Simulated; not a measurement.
# Rh2LuSi2, HSE06: a self-consistent calculation at fixed positions

Program: an electronic-structure code (development build), plane waves with its own PAW datasets. The cell is strained, with displaced atoms. It was generated, and needn't be a real material.

## Input

Lengths are in Å, energies in eV and positions fractional. Keys for the starting density, mixing and convergence are left out.

```yaml
crystal:
  lattice:
    - [-0.020929, 3.991987, -0.024383]
    - [4.027442, -0.020929, -0.047357]
    - [2.061683, 2.015612, -4.976284]
  atoms:
    - { symbol: Rh, position: [0.763304, 0.290979, 0.482352], spin: 1.0 }
    - { symbol: Rh, position: [0.251401, 0.773524, 0.516818], spin: 1.0 }
    - { symbol: Lu, position: [0.002881, 0.988227, 0.005749] }
    - { symbol: Si, position: [0.397063, 0.322698, 0.273233] }
    - { symbol: Si, position: [0.62602, 0.642955, 0.695811] }
kpoints:
  mp_grid: { grid: [3, 3, 2], shift: [0, 0, 0] }
magnetization:
  spin_polarized: true
scf:
  occupations: { method: fermi_dirac }
hamiltonian:
  pseudopotentials: { kind: paw }
  xc: hse06
basis:
  ecutwfc: 420
```

## Result

The hybrid ran on the mesh above. Its free energy and density were then corrected to a 5×5×4 mesh, by adding the change that a PBE run showed between the two meshes.

- Free energy: -28818.5564 eV per cell, -5763.7113 eV per atom (its zero depends on the PAW datasets)
- Valence electrons: 67
- k-points at the start of the run: 10
- Spin: collinear, with every site's spin moment under 0.01 μB

Electrons near each atom are the smooth valence density's integral over a sphere (radii in Å: Rh 1.40, Lu 1.40, Si 1.40). The spheres may overlap, only waves up to 11 Å⁻¹ are summed, and the values aren't ionic charges.

| Atom | Electrons |
|---|---|
| Rh 1 | 16.96 |
| Rh 2 | 17.06 |
| Lu 3 | 22.76 |
| Si 4 | 4.37 |
| Si 5 | 4.56 |

Long-wave Fourier components of the smooth valence density, as its integral over the cell times exp(-iG·r), in electrons:

| h k l | d, Å | Re | Im |
|---|---|---|---|
| 0 0 1 | 4.939 | -8.25 | -0.96 |
| 0 1 1 | 3.760 | 15.4 | 0.48 |
| 1 0 1 | 3.717 | 19.3 | -1.15 |
| 0 1 0 | 3.698 | 15.8 | 1.49 |
| 1 0 0 | 3.685 | 17.4 | -0.20 |
| 1 -1 0 | 2.850 | -2.11 | -5.14 |
| 1 1 1 | 2.820 | -1.56 | 5.64 |
| 0 1 2 | 2.579 | 19.5 | -0.21 |
| 1 0 2 | 2.556 | 13.2 | -1.12 |
| 1 0 -1 | 2.525 | 13.6 | 0.26 |
| 0 1 -1 | 2.520 | 19.1 | 1.11 |
| 1 -1 -1 | 2.477 | 32.6 | 1.89 |
| 1 1 2 | 2.476 | 31.8 | -4.64 |
| 0 0 2 | 2.470 | 31.3 | -1.19 |

This state isn't known to be the ground state.
